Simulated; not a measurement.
# Br8Rb2Co2, a composed functional: a self-consistent calculation at fixed positions

Program: an electronic-structure code (development build), plane waves with its own PAW datasets. The cell is a known structure type with other elements put in, at an estimated volume. It was generated, and needn't be a real material.

## Input

Lengths are in Å, energies in eV and positions fractional. Keys for the starting density, mixing and convergence are left out.

```yaml
crystal:
  lattice:
    - [0.0, 6.002074, 0.0]
    - [1.368487, -3.001037, 6.21292]
    - [9.925491, 0.0, 0.0]
  atoms:
    - { symbol: Br, position: [0.313, 0.0374, 0.1446] }
    - { symbol: Br, position: [0.7756, 0.9626, 0.3554] }
    - { symbol: Br, position: [0.687, 0.9626, 0.8554] }
    - { symbol: Br, position: [0.2244, 0.0374, 0.6446] }
    - { symbol: Rb, position: [0.7263, 0.5, 0.75] }
    - { symbol: Rb, position: [0.2737, 0.5, 0.25] }
    - { symbol: Br, position: [0.1645, 0.371, 0.9306] }
    - { symbol: Br, position: [0.2935, 0.629, 0.5694] }
    - { symbol: Br, position: [0.8355, 0.629, 0.0694] }
    - { symbol: Br, position: [0.7065, 0.371, 0.4306] }
    - { symbol: Co, position: [0.0, 0.0, 0.0] }
    - { symbol: Co, position: [0.5, 0.0, 0.5] }
kpoints:
  mp_grid: { grid: [4, 3, 2], shift: [0.5, 0.0, 0.5] }
magnetization:
  spin_polarized: false
scf:
  occupations: { method: fermi_dirac }
  lower_state_search: "off"
hamiltonian:
  pseudopotentials: { kind: paw }
  xc: { exchange: r2scan, correlation: pbe }
basis:
  ecutwfc: 500
```

## Result

- Free energy: -39165.5755 eV per cell, -3263.7980 eV per atom (its zero depends on the PAW datasets)
- Energy extrapolated to zero smearing: -39165.3147 eV per cell
- Valence electrons: 108
- k-points at the start of the run: 12
- Spin: not polarised

Electrons near each atom are the smooth valence density's integral over a sphere (radii in Å: Br 1.40, Rb 1.40, Co 1.39). The spheres may overlap, only waves up to 11 Å⁻¹ are summed, and the values aren't ionic charges.

| Atom | Electrons |
|---|---|
| Br 1 | 6.10 |
| Br 2 | 6.10 |
| Br 3 | 6.10 |
| Br 4 | 6.10 |
| Rb 5 | 7.47 |
| Rb 6 | 7.47 |
| Br 7 | 6.13 |
| Br 8 | 6.13 |
| Br 9 | 6.13 |
| Br 10 | 6.13 |
| Co 11 | 16.60 |
| Co 12 | 16.60 |

Long-wave Fourier components of the smooth valence density, as its integral over the cell times exp(-iG·r), in electrons:

| h k l | d, Å | Re | Im |
|---|---|---|---|
| 0 1 0 | 6.213 | 23.2 | 0.00 |
| 1 0 0 | 5.405 | -1.83 | 0.00 |
| 1 -1 0 | 5.405 | 1.83 | 0.00 |
| 1 0 1 | 4.920 | 29.1 | 0.00 |
| 1 -1 -1 | 4.920 | 29.1 | 0.00 |
| 0 0 2 | 4.847 | 25.0 | 0.00 |
| 1 0 -1 | 4.543 | 36.9 | 0.00 |
| 1 -1 1 | 4.543 | 36.9 | 0.00 |
| 0 1 2 | 4.296 | 34.0 | 0.00 |
| 1 0 2 | 3.789 | -12.5 | 0.00 |
| 1 -1 -2 | 3.789 | 12.5 | 0.00 |
| 0 1 -2 | 3.476 | 21.8 | 0.00 |
| 1 0 -2 | 3.451 | 16.8 | 0.00 |
| 1 -1 2 | 3.451 | -16.8 | 0.00 |

This state isn't known to be the ground state.
